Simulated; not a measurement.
# Fe4Sb8, a composed functional: a self-consistent calculation at fixed positions

Program: an electronic-structure code (development build), plane waves with its own PAW datasets. The cell matches entry 9012541 of the Crystallography Open Database, at 0.982 times its volume per atom.

## Input

Lengths are in Å, energies in eV and positions fractional. Keys for the starting density, mixing and convergence are left out.

```yaml
crystal:
  lattice:
    - [5.79846905, 0.0, 3.17848119]
    - [0.0, 6.49912071, 0.0]
    - [5.79846905, 0.0, -3.17848119]
  atoms:
    - { symbol: Fe, position: [0.0, 0.0, 0.0] }
    - { symbol: Fe, position: [0.5, 0.0, 0.5] }
    - { symbol: Fe, position: [0.0, 0.5, 0.5] }
    - { symbol: Fe, position: [0.5, 0.5, 0.0] }
    - { symbol: Sb, position: [0.0941, 0.3552, 0.0941] }
    - { symbol: Sb, position: [0.5941, 0.3552, 0.5941] }
    - { symbol: Sb, position: [0.4059, 0.6448, 0.4059] }
    - { symbol: Sb, position: [0.9059, 0.6448, 0.9059] }
    - { symbol: Sb, position: [0.0941, 0.1448, 0.5941] }
    - { symbol: Sb, position: [0.5941, 0.1448, 0.0941] }
    - { symbol: Sb, position: [0.4059, 0.8552, 0.9059] }
    - { symbol: Sb, position: [0.9059, 0.8552, 0.4059] }
kpoints:
  mp_grid: { grid: [3, 3, 3], shift: [0.0, 0.5, 0.0] }
magnetization:
  spin_polarized: true
scf:
  occupations: { method: gaussian, width: 0.1354 }
hamiltonian:
  pseudopotentials: { kind: paw }
  xc:
    exchange: { pbe: { weight: 1.0, kappa: 0.699, mu: 0.1515 } }
    correlation: { pbe: 1.0 }
basis:
  ecutwfc: 420
```

## Result

- Free energy: -69202.1584 eV per cell, -5766.8465 eV per atom (its zero depends on the PAW datasets)
- Energy extrapolated to zero smearing: -69202.1096 eV per cell
- Valence electrons: 184
- k-points at the start of the run: 14 (the crystal's symmetry wasn't imposed)
- Spin: collinear
- Total spin moment of the cell: about 0.0 μB

Electrons near each atom are the smooth valence density's integral over a sphere (radii in Å: Fe 1.40, Sb 1.40). The spheres may overlap, only waves up to 11 Å⁻¹ are summed, and the values aren't ionic charges. The spin moments are the program's own, from other spheres that don't overlap.

| Atom | Electrons | Spin moment, μB |
|---|---|---|
| Fe 1 | 15.95 | -1.12 |
| Fe 2 | 15.95 | -1.12 |
| Fe 3 | 15.95 | 1.12 |
| Fe 4 | 15.95 | 1.12 |
| Sb 5 | 13.21 | -0.01 |
| Sb 6 | 13.21 | -0.01 |
| Sb 7 | 13.21 | -0.01 |
| Sb 8 | 13.21 | -0.01 |
| Sb 9 | 13.21 | 0.01 |
| Sb 10 | 13.21 | 0.01 |
| Sb 11 | 13.21 | 0.01 |
| Sb 12 | 13.21 | 0.01 |

Long-wave Fourier components of the smooth valence density, as its integral over the cell times exp(-iG·r), in electrons:

| h k l | d, Å | Re | Im |
|---|---|---|---|
| 1 1 1 | 4.327 | 33.0 | 0.00 |
| 1 -1 1 | 4.327 | 33.0 | 0.00 |
| 0 2 0 | 3.250 | 29.4 | 0.00 |
| 2 0 2 | 2.899 | -4.18 | 0.00 |
| 1 1 -1 | 2.855 | 2.83 | 0.00 |
| 1 -1 -1 | 2.855 | 2.83 | 0.00 |
| 1 2 1 | 2.835 | 60.3 | 0.00 |
| 1 -2 1 | 2.835 | -60.3 | 0.00 |
| 0 0 2 | 2.787 | 69.3 | 0.00 |
| 2 0 0 | 2.787 | 69.3 | 0.00 |
| 2 1 2 | 2.648 | -35.0 | 0.00 |
| 2 -1 2 | 2.648 | 35.0 | 0.00 |
| 0 1 2 | 2.562 | -44.8 | 0.00 |
| 0 1 -2 | 2.562 | 44.8 | 0.00 |

This state isn't known to be the ground state.
